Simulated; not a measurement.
# Sc6N2C8, PBE: a self-consistent calculation at fixed positions

Program: an electronic-structure code (development build), plane waves with its own PAW datasets. The cell is a known structure type with other elements put in, at an estimated volume. It was generated, and needn't be a real material.

## Input

Lengths are in Å, energies in eV and positions fractional. Keys for the starting density, mixing and convergence are left out.

```yaml
crystal:
  lattice:
    - [0.0, 4.376384, 0.0]
    - [6.241732, -2.188192, 0.0]
    - [1.687351, 0.0, -6.267558]
  atoms:
    - { symbol: Sc, position: [0.5, 0.0, 0.0] }
    - { symbol: Sc, position: [0.5, 0.0, 0.5] }
    - { symbol: Sc, position: [0.18996, 0.37992, 0.9041] }
    - { symbol: Sc, position: [0.81004, 0.62008, 0.0959] }
    - { symbol: Sc, position: [0.19208, 0.38416, 0.4024] }
    - { symbol: Sc, position: [0.80792, 0.61584, 0.5976] }
    - { symbol: "N", position: [0.99968, 0.99936, 0.7379] }
    - { symbol: "N", position: [0.00032, 0.00064, 0.2621] }
    - { symbol: C, position: [0.7906, 0.2568, 0.685] }
    - { symbol: C, position: [0.5338, 0.7432, 0.315] }
    - { symbol: C, position: [0.2094, 0.7432, 0.315] }
    - { symbol: C, position: [0.4662, 0.2568, 0.685] }
    - { symbol: C, position: [0.5326, 0.7414, 0.814] }
    - { symbol: C, position: [0.7912, 0.2586, 0.186] }
    - { symbol: C, position: [0.4674, 0.2586, 0.186] }
    - { symbol: C, position: [0.2088, 0.7414, 0.814] }
kpoints:
  mp_grid: { grid: [5, 3, 3], shift: [0.0, 0.0, 0.5] }
magnetization:
  spin_polarized: false
scf:
  occupations: { method: fermi_dirac }
  lower_state_search: "off"
hamiltonian:
  pseudopotentials: { kind: paw }
  xc: pbe
basis:
  ecutwfc: 420
```

## Result

- Free energy: -15587.2980 eV per cell, -974.2061 eV per atom (its zero depends on the PAW datasets)
- Energy extrapolated to zero smearing: -15587.1900 eV per cell
- Valence electrons: 108
- k-points at the start of the run: 23
- Spin: not polarised

Electrons near each atom are the smooth valence density's integral over a sphere (radii in Å: Sc 1.40, N 1.02, C 1.06). The spheres may overlap, only waves up to 11 Å⁻¹ are summed, and the values aren't ionic charges.

| Atom | Electrons |
|---|---|
| Sc 1 | 9.92 |
| Sc 2 | 9.94 |
| Sc 3 | 9.98 |
| Sc 4 | 9.98 |
| Sc 5 | 9.99 |
| Sc 6 | 9.99 |
| N 7 | 4.41 |
| N 8 | 4.41 |
| C 9 | 4.14 |
| C 10 | 4.14 |
| C 11 | 4.14 |
| C 12 | 4.14 |
| C 13 | 4.14 |
| C 14 | 4.14 |
| C 15 | 4.14 |
| C 16 | 4.14 |

Long-wave Fourier components of the smooth valence density, as its integral over the cell times exp(-iG·r), in electrons:

| h k l | d, Å | Re | Im |
|---|---|---|---|
| 0 0 1 | 6.268 | -0.66 | 0.00 |
| 0 1 0 | 6.027 | -1.28 | 0.00 |
| 0 1 1 | 5.049 | -0.50 | 0.00 |
| 1 0 0 | 4.114 | -4.97 | 0.00 |
| 1 -1 0 | 4.114 | -4.98 | 0.00 |
| 0 1 -1 | 3.871 | -0.52 | 0.00 |
| 1 0 1 | 3.588 | -0.50 | 0.00 |
| 1 -1 -1 | 3.588 | -0.50 | 0.00 |
| 1 0 -1 | 3.307 | -0.21 | 0.00 |
| 1 -1 1 | 3.307 | -0.21 | 0.00 |
| 0 0 2 | 3.134 | 2.07 | 0.00 |
| 0 1 2 | 3.134 | 2.83 | 0.00 |
| 0 2 1 | 3.042 | -0.79 | 0.00 |
| 0 2 0 | 3.014 | 2.51 | 0.00 |

This state isn't known to be the ground state.
